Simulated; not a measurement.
# Sm4Pb2Zn10, PBE: a self-consistent calculation at fixed positions

Program: an electronic-structure code (development build), plane waves with its own PAW datasets. The cell is a known structure type with other elements put in, then strained and with its atoms displaced. It was generated, and needn't be a real material.

## Input

Lengths are in Å, energies in eV and positions fractional. Keys for the starting density, mixing and convergence are left out.

```yaml
crystal:
  lattice:
    - [4.394044, -0.032777, -0.005834]
    - [2.257838, -8.368624, 0.011848]
    - [0.011836, 0.016146, -9.019043]
  atoms:
    - { symbol: Sm, position: [0.800874, 0.416013, 0.752406] }
    - { symbol: Sm, position: [0.23492, 0.593563, 0.278803] }
    - { symbol: Sm, position: [0.998887, 0.99056, 0.996388] }
    - { symbol: Sm, position: [0.985318, 0.013269, 0.477989] }
    - { symbol: Pb, position: [0.40928, 0.127661, 0.742643] }
    - { symbol: Pb, position: [0.584484, 0.87152, 0.26829] }
    - { symbol: Zn, position: [0.199643, 0.622862, 0.890435] }
    - { symbol: Zn, position: [0.771531, 0.371126, 0.41908] }
    - { symbol: Zn, position: [0.796024, 0.379755, 0.116626] }
    - { symbol: Zn, position: [0.216882, 0.634802, 0.604357] }
    - { symbol: Zn, position: [0.319394, 0.315144, 0.965755] }
    - { symbol: Zn, position: [0.677652, 0.706362, 0.508382] }
    - { symbol: Zn, position: [0.666486, 0.677414, 0.022195] }
    - { symbol: Zn, position: [0.314595, 0.329321, 0.524353] }
    - { symbol: Zn, position: [0.628145, 0.784477, 0.757752] }
    - { symbol: Zn, position: [0.342217, 0.220014, 0.266076] }
kpoints:
  mp_grid: { grid: [4, 2, 2], shift: [0.5, 0.5, 0.5] }
magnetization:
  spin_polarized: false
scf:
  occupations: { method: fermi_dirac }
  lower_state_search: "off"
hamiltonian:
  pseudopotentials: { kind: paw }
  xc: pbe
basis:
  ecutwfc: 420
```

## Result

- Free energy: -89967.7192 eV per cell, -5622.9825 eV per atom (its zero depends on the PAW datasets)
- Energy extrapolated to zero smearing: -89966.0624 eV per cell
- Valence electrons: 212
- k-points at the start of the run: 8
- Spin: not polarised

Electrons near each atom are the smooth valence density's integral over a sphere (radii in Å: Sm 1.40, Pb 1.40, Zn 1.40). The spheres may overlap, only waves up to 11 Å⁻¹ are summed, and the values aren't ionic charges.

| Atom | Electrons |
|---|---|
| Sm 1 | 13.80 |
| Sm 2 | 13.75 |
| Sm 3 | 13.60 |
| Sm 4 | 13.68 |
| Pb 5 | 12.30 |
| Pb 6 | 12.30 |
| Zn 7 | 11.39 |
| Zn 8 | 11.42 |
| Zn 9 | 11.28 |
| Zn 10 | 11.45 |
| Zn 11 | 11.39 |
| Zn 12 | 11.57 |
| Zn 13 | 11.40 |
| Zn 14 | 11.58 |
| Zn 15 | 11.29 |
| Zn 16 | 11.17 |

Long-wave Fourier components of the smooth valence density, as its integral over the cell times exp(-iG·r), in electrons:

| h k l | d, Å | Re | Im |
|---|---|---|---|
| 0 0 1 | 9.019 | -6.94 | 2.89 |
| 0 1 0 | 8.351 | -23.3 | 1.53 |
| 0 1 -1 | 6.139 | 4.49 | 4.47 |
| 0 1 1 | 6.117 | -4.47 | -2.27 |
| 0 0 2 | 4.510 | 9.29 | 8.72 |
| 1 1 0 | 4.265 | -11.2 | -1.46 |
| 1 0 0 | 4.234 | -10.1 | -1.28 |
| 0 2 0 | 4.176 | -14.1 | 1.99 |
| 0 1 -2 | 3.974 | -0.88 | -3.53 |
| 0 1 2 | 3.962 | 1.61 | 3.23 |
| 1 1 1 | 3.858 | 0.01 | -7.94 |
| 1 1 -1 | 3.853 | -1.32 | 2.15 |
| 1 0 1 | 3.838 | 2.99 | 0.32 |
| 1 0 -1 | 3.827 | 1.71 | 1.21 |

This state isn't known to be the ground state.
